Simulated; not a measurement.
# Co2F4, r2SCAN +U: a self-consistent calculation at fixed positions

Program: an electronic-structure code (development build), plane waves with its own PAW datasets. The cell is a known structure type with other elements put in, at an estimated volume. It was generated, and needn't be a real material.

## Input

Lengths are in Å, energies in eV and positions fractional. Keys for the starting density, mixing and convergence are left out.

```yaml
crystal:
  lattice:
    - [4.9014568, 0.0, 0.0]
    - [0.0, 4.9014568, 0.0]
    - [0.0, 0.0, 3.22198085]
  atoms:
    - { symbol: Co, position: [0.0, 0.0, 0.0], spin: 3.0 }
    - { symbol: Co, position: [0.5, 0.5, 0.5], spin: -3.0 }
    - { symbol: F, position: [0.304, 0.304, 0.0] }
    - { symbol: F, position: [0.696, 0.696, 0.0] }
    - { symbol: F, position: [0.804, 0.196, 0.5] }
    - { symbol: F, position: [0.196, 0.804, 0.5] }
kpoints:
  mp_grid: { grid: [4, 4, 6], shift: [0.5, 0.5, 0.0] }
magnetization:
  spin_polarized: true
scf:
  occupations: { method: gaussian, width: 0.0585 }
hamiltonian:
  pseudopotentials: { kind: paw }
  xc: r2scan
  hubbard:
    projectors: all-electron-ortho-atomic
    sites: [{ species: Co, l: d, u_eff: 2.18 }]
basis:
  ecutwfc: 500
```

## Result

- Free energy: -13503.2839 eV per cell, -2250.5473 eV per atom (its zero depends on the PAW datasets)
- Energy extrapolated to zero smearing: -13503.2839 eV per cell
- Valence electrons: 62
- k-points at the start of the run: 24
- Spin: collinear
- Total spin moment of the cell: about 0.0 μB

Electrons near each atom are the smooth valence density's integral over a sphere (radii in Å: Co 1.39, F 0.96). The spheres may overlap, only waves up to 11 Å⁻¹ are summed, and the values aren't ionic charges. The spin moments are the program's own, from other spheres that don't overlap.

| Atom | Electrons | Spin moment, μB |
|---|---|---|
| Co 1 | 16.04 | 2.68 |
| Co 2 | 16.04 | -2.68 |
| F 3 | 6.75 | -0.02 |
| F 4 | 6.75 | -0.02 |
| F 5 | 6.75 | 0.02 |
| F 6 | 6.75 | 0.02 |

Long-wave Fourier components of the smooth valence density, as its integral over the cell times exp(-iG·r), in electrons:

| h k l | d, Å | Re | Im |
|---|---|---|---|
| 1 1 0 | 3.466 | 28.9 | 0.00 |
| 1 -1 0 | 3.466 | 28.9 | 0.00 |
| 0 1 1 | 2.692 | 16.5 | 0.00 |
| 0 1 -1 | 2.692 | 16.5 | 0.00 |
| 1 0 1 | 2.692 | 16.5 | 0.00 |
| 1 0 -1 | 2.692 | 16.5 | 0.00 |
| 0 2 0 | 2.451 | 7.26 | 0.00 |
| 2 0 0 | 2.451 | 7.26 | 0.00 |
| 1 1 1 | 2.360 | -16.6 | 0.00 |
| 1 1 -1 | 2.360 | -16.6 | 0.00 |
| 1 -1 1 | 2.360 | 16.6 | 0.00 |
| 1 -1 -1 | 2.360 | 16.6 | 0.00 |
| 1 2 0 | 2.192 | 10.4 | 0.00 |
| 1 -2 0 | 2.192 | -10.4 | 0.00 |

This state isn't known to be the ground state.
